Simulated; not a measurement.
# Si2S2Hf2, PBE: a self-consistent calculation at fixed positions

Program: an electronic-structure code (development build), plane waves with its own PAW datasets. The cell is strained, with displaced atoms. It was generated, and needn't be a real material.

## Input

Lengths are in Å, energies in eV and positions fractional. Keys for the starting density, mixing and convergence are left out.

```yaml
crystal:
  lattice:
    - [3.524988, -0.001182, -0.00346]
    - [-0.001182, 3.489335, 0.027915]
    - [-0.007864, 0.063443, 8.007495]
  atoms:
    - { symbol: Si, position: [0.978873, 0.058666, 0.00558] }
    - { symbol: Si, position: [0.540809, 0.40367, 0.000438] }
    - { symbol: S, position: [0.992948, 0.504491, 0.631676] }
    - { symbol: S, position: [0.448364, 0.066205, 0.363708] }
    - { symbol: Hf, position: [0.063873, 0.548764, 0.273073] }
    - { symbol: Hf, position: [0.499047, 0.977966, 0.728128] }
kpoints:
  mp_grid: { grid: [5, 5, 3], shift: [0.0, 0.5, 0.5] }
magnetization:
  spin_polarized: false
scf:
  occupations: { method: fermi_dirac }
  lower_state_search: "off"
hamiltonian:
  pseudopotentials: { kind: paw }
  xc: pbe
basis:
  ecutwfc: 420
```

## Result

- Free energy: -34522.4737 eV per cell, -5753.7456 eV per atom (its zero depends on the PAW datasets)
- Energy extrapolated to zero smearing: -34522.4607 eV per cell
- Valence electrons: 72
- k-points at the start of the run: 38
- Spin: not polarised

Electrons near each atom are the smooth valence density's integral over a sphere (radii in Å: Si 1.40, S 1.32, Hf 1.40). The spheres may overlap, only waves up to 11 Å⁻¹ are summed, and the values aren't ionic charges.

| Atom | Electrons |
|---|---|
| Si 1 | 4.01 |
| Si 2 | 3.99 |
| S 3 | 5.57 |
| S 4 | 5.71 |
| Hf 5 | 24.27 |
| Hf 6 | 24.07 |

Long-wave Fourier components of the smooth valence density, as the integral over the cell of the density times exp(-iG·r), in electrons:

| h k l | d, Å | Re | Im |
|---|---|---|---|
| 0 0 1 | 8.007 | -7.14 | -0.21 |
| 0 0 2 | 4.003 | -35.9 | 0.14 |
| 1 0 0 | 3.525 | -1.28 | -7.91 |
| 0 1 0 | 3.489 | 0.58 | 5.60 |
| 1 0 -1 | 3.228 | 7.76 | 32.5 |
| 1 0 1 | 3.224 | -7.86 | -28.2 |
| 0 1 1 | 3.217 | 2.37 | 29.0 |
| 0 1 -1 | 3.180 | -1.52 | -32.1 |
| 0 0 3 | 2.669 | 17.9 | -0.09 |
| 0 1 2 | 2.651 | -0.45 | -12.0 |
| 1 0 -2 | 2.648 | -1.16 | 2.18 |
| 1 0 2 | 2.643 | 3.97 | 10.8 |
| 0 1 -2 | 2.610 | -0.76 | -2.59 |
| 1 -1 0 | 2.481 | -32.2 | 1.95 |

This state isn't known to be the ground state.
